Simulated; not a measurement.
# Rh6P4Mg, a composed functional: a self-consistent calculation at fixed positions

Program: an electronic-structure code (development build), plane waves with its own PAW datasets. The cell is strained, with displaced atoms. It was generated, and needn't be a real material.

## Input

Lengths are in Å, energies in eV and positions fractional. Keys for the starting density, mixing and convergence are left out.

```yaml
crystal:
  lattice:
    - [3.596738, 6.196058, -0.018481]
    - [-3.584701, 6.189108, -0.034569]
    - [0.008054, -0.015334, 3.577787]
  atoms:
    - { symbol: Rh, position: [0.183135, 0.580786, 0.479482] }
    - { symbol: Rh, position: [0.581567, 0.198532, 0.505305] }
    - { symbol: Rh, position: [0.211862, 0.238523, 0.504061] }
    - { symbol: Rh, position: [0.543857, 0.883959, 0.073572] }
    - { symbol: Rh, position: [0.927794, 0.539847, 0.948712] }
    - { symbol: Rh, position: [0.500097, 0.547215, 0.009522] }
    - { symbol: P, position: [0.342849, 0.351868, 0.016975] }
    - { symbol: Mg, position: [0.925569, 0.033283, 0.979851] }
    - { symbol: P, position: [0.817319, 0.391764, 0.521845] }
    - { symbol: P, position: [0.344929, 0.801938, 0.553985] }
    - { symbol: P, position: [0.803453, 0.840314, 0.54123] }
kpoints:
  mp_grid: { grid: [3, 3, 5], shift: [0.0, 0.0, 0.5] }
magnetization:
  spin_polarized: false
scf:
  occupations: { method: fermi_dirac }
  lower_state_search: "off"
hamiltonian:
  pseudopotentials: { kind: paw }
  xc: { exchange: r2scan, correlation: pbe }
basis:
  ecutwfc: 500
```

## Result

- Free energy: -43456.6113 eV per cell, -3950.6010 eV per atom (its zero depends on the PAW datasets)
- Energy extrapolated to zero smearing: -43456.5341 eV per cell
- Valence electrons: 132
- k-points at the start of the run: 23
- Spin: not polarised

Electrons near each atom are the smooth valence density's integral over a sphere (radii in Å: Rh 1.40, P 1.39, Mg 1.40). The spheres may overlap, only waves up to 11 Å⁻¹ are summed, and the values aren't ionic charges.

| Atom | Electrons |
|---|---|
| Rh 1 | 16.93 |
| Rh 2 | 16.76 |
| Rh 3 | 16.71 |
| Rh 4 | 16.41 |
| Rh 5 | 16.67 |
| Rh 6 | 16.71 |
| P 7 | 5.93 |
| Mg 8 | 8.85 |
| P 9 | 4.85 |
| P 10 | 4.86 |
| P 11 | 5.12 |

Long-wave Fourier components of the smooth valence density, as its integral over the cell times exp(-iG·r), in electrons:

| h k l | d, Å | Re | Im |
|---|---|---|---|
| 1 0 0 | 6.218 | -13.1 | -5.52 |
| 0 1 0 | 6.207 | -18.5 | -4.24 |
| 1 1 0 | 6.192 | -16.0 | 13.3 |
| 1 -1 0 | 3.591 | -4.85 | 12.2 |
| 2 1 0 | 3.582 | -6.38 | 6.51 |
| 0 0 1 | 3.578 | 1.01 | -0.67 |
| 1 2 0 | 3.576 | 5.97 | -0.52 |
| 0 1 -1 | 3.111 | -5.59 | 27.3 |
| 1 1 -1 | 3.109 | 4.81 | -23.8 |
| 2 0 0 | 3.109 | 15.8 | -8.01 |
| 0 2 0 | 3.104 | 10.2 | -14.5 |
| 1 0 -1 | 3.102 | -1.58 | 13.6 |
| 1 0 1 | 3.100 | -5.96 | 30.8 |
| 2 2 0 | 3.096 | 16.0 | 17.2 |

This state isn't known to be the ground state.
